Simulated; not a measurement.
# MgDy, PBE: a self-consistent calculation at fixed positions

Program: an electronic-structure code (development build), plane waves with its own PAW datasets. The cell matches entry 1524929 of the Crystallography Open Database, at 0.983 times its volume per atom.

## Input

Lengths are in Å, energies in eV and positions fractional. Keys for the starting density, mixing and convergence are left out.

```yaml
crystal:
  lattice:
    - [3.764707, 0.0, 0.0]
    - [0.0, 3.764707, 0.0]
    - [0.0, 0.0, 3.764707]
  atoms:
    - { symbol: Mg, position: [0.5, 0.5, 0.5] }
    - { symbol: Dy, position: [0.0, 0.0, 0.0] }
kpoints:
  mp_grid: { grid: [5, 5, 5], shift: [0.0, 0.0, 0.0] }
magnetization:
  spin_polarized: false
scf:
  occupations: { method: fermi_dirac }
  lower_state_search: "off"
hamiltonian:
  pseudopotentials: { kind: paw }
  xc: pbe
basis:
  ecutwfc: 420
```

## Result

- Free energy: -12525.8704 eV per cell, -6262.9352 eV per atom (its zero depends on the PAW datasets)
- Energy extrapolated to zero smearing: -12525.4795 eV per cell
- Valence electrons: 30
- k-points at the start of the run: 10
- Spin: not polarised

Electrons near each atom are the smooth valence density's integral over a sphere (radii in Å: Mg 1.40, Dy 1.40). The spheres may overlap, only waves up to 11 Å⁻¹ are summed, and the values aren't ionic charges.

| Atom | Electrons |
|---|---|
| Mg 1 | 8.99 |
| Dy 2 | 17.90 |

Long-wave Fourier components of the smooth valence density, as its integral over the cell times exp(-iG·r), in electrons:

| h k l | d, Å | Re | Im |
|---|---|---|---|
| 0 0 1 | 3.765 | 6.71 | 0.00 |
| 0 1 0 | 3.765 | 6.71 | 0.00 |
| 1 0 0 | 3.765 | 6.71 | 0.00 |
| 0 1 1 | 2.662 | 18.3 | 0.00 |
| 0 1 -1 | 2.662 | 18.3 | 0.00 |
| 1 0 1 | 2.662 | 18.3 | 0.00 |
| 1 0 -1 | 2.662 | 18.3 | 0.00 |
| 1 1 0 | 2.662 | 18.3 | 0.00 |
| 1 -1 0 | 2.662 | 18.3 | 0.00 |
| 1 1 1 | 2.174 | 3.67 | 0.00 |
| 1 1 -1 | 2.174 | 3.67 | 0.00 |
| 1 -1 1 | 2.174 | 3.67 | 0.00 |
| 1 -1 -1 | 2.174 | 3.67 | 0.00 |
| 0 0 2 | 1.882 | 13.6 | 0.00 |

This state isn't known to be the ground state.
